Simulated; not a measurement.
# TbAs, PBE: a self-consistent calculation at fixed positions

Program: an electronic-structure code (development build), plane waves with its own PAW datasets. The cell matches entry 1008992 of the Crystallography Open Database, at 1.052 times its volume per atom.

## Input

Lengths are in Å, energies in eV and positions fractional. Keys for the starting density, mixing and convergence are left out.

```yaml
crystal:
  lattice:
    - [0.0, 2.961153, 2.961153]
    - [2.961153, 0.0, 2.961153]
    - [2.961153, 2.961153, 0.0]
  atoms:
    - { symbol: Tb, position: [0.0, 0.0, 0.0] }
    - { symbol: As, position: [0.5, 0.5, 0.5] }
kpoints:
  mp_grid: { grid: [5, 5, 5], shift: [0.0, 0.0, 0.0] }
magnetization:
  spin_polarized: false
scf:
  occupations: { method: fermi_dirac }
  lower_state_search: "off"
hamiltonian:
  pseudopotentials: { kind: paw }
  xc: pbe
basis:
  ecutwfc: 420
```

## Result

- Free energy: -14797.5628 eV per cell, -7398.7814 eV per atom (its zero depends on the PAW datasets)
- Energy extrapolated to zero smearing: -14797.1524 eV per cell
- Valence electrons: 34
- k-points at the start of the run: 10
- Spin: not polarised

Electrons near each atom are the smooth valence density's integral over a sphere (radii in Å: Tb 1.40, As 1.40). The spheres may overlap, only waves up to 11 Å⁻¹ are summed, and the values aren't ionic charges.

| Atom | Electrons |
|---|---|
| Tb 1 | 16.81 |
| As 2 | 14.16 |

Long-wave Fourier components of the smooth valence density, as its integral over the cell times exp(-iG·r), in electrons:

| h k l | d, Å | Re | Im |
|---|---|---|---|
| 0 0 1 | 3.419 | 1.76 | 0.00 |
| 0 1 0 | 3.419 | 1.76 | 0.00 |
| 1 0 0 | 3.419 | 1.76 | 0.00 |
| 1 1 1 | 3.419 | 1.76 | 0.00 |
| 0 1 1 | 2.961 | 21.5 | 0.00 |
| 1 0 1 | 2.961 | 21.5 | 0.00 |
| 1 1 0 | 2.961 | 21.5 | 0.00 |
| 0 1 -1 | 2.094 | 15.6 | 0.00 |
| 1 0 -1 | 2.094 | 15.6 | 0.00 |
| 1 1 2 | 2.094 | 15.6 | 0.00 |
| 1 2 1 | 2.094 | 15.6 | 0.00 |
| 1 -1 0 | 2.094 | 15.6 | 0.00 |
| 2 1 1 | 2.094 | 15.6 | 0.00 |
| 0 1 2 | 1.786 | 0.29 | 0.00 |

This state isn't known to be the ground state.
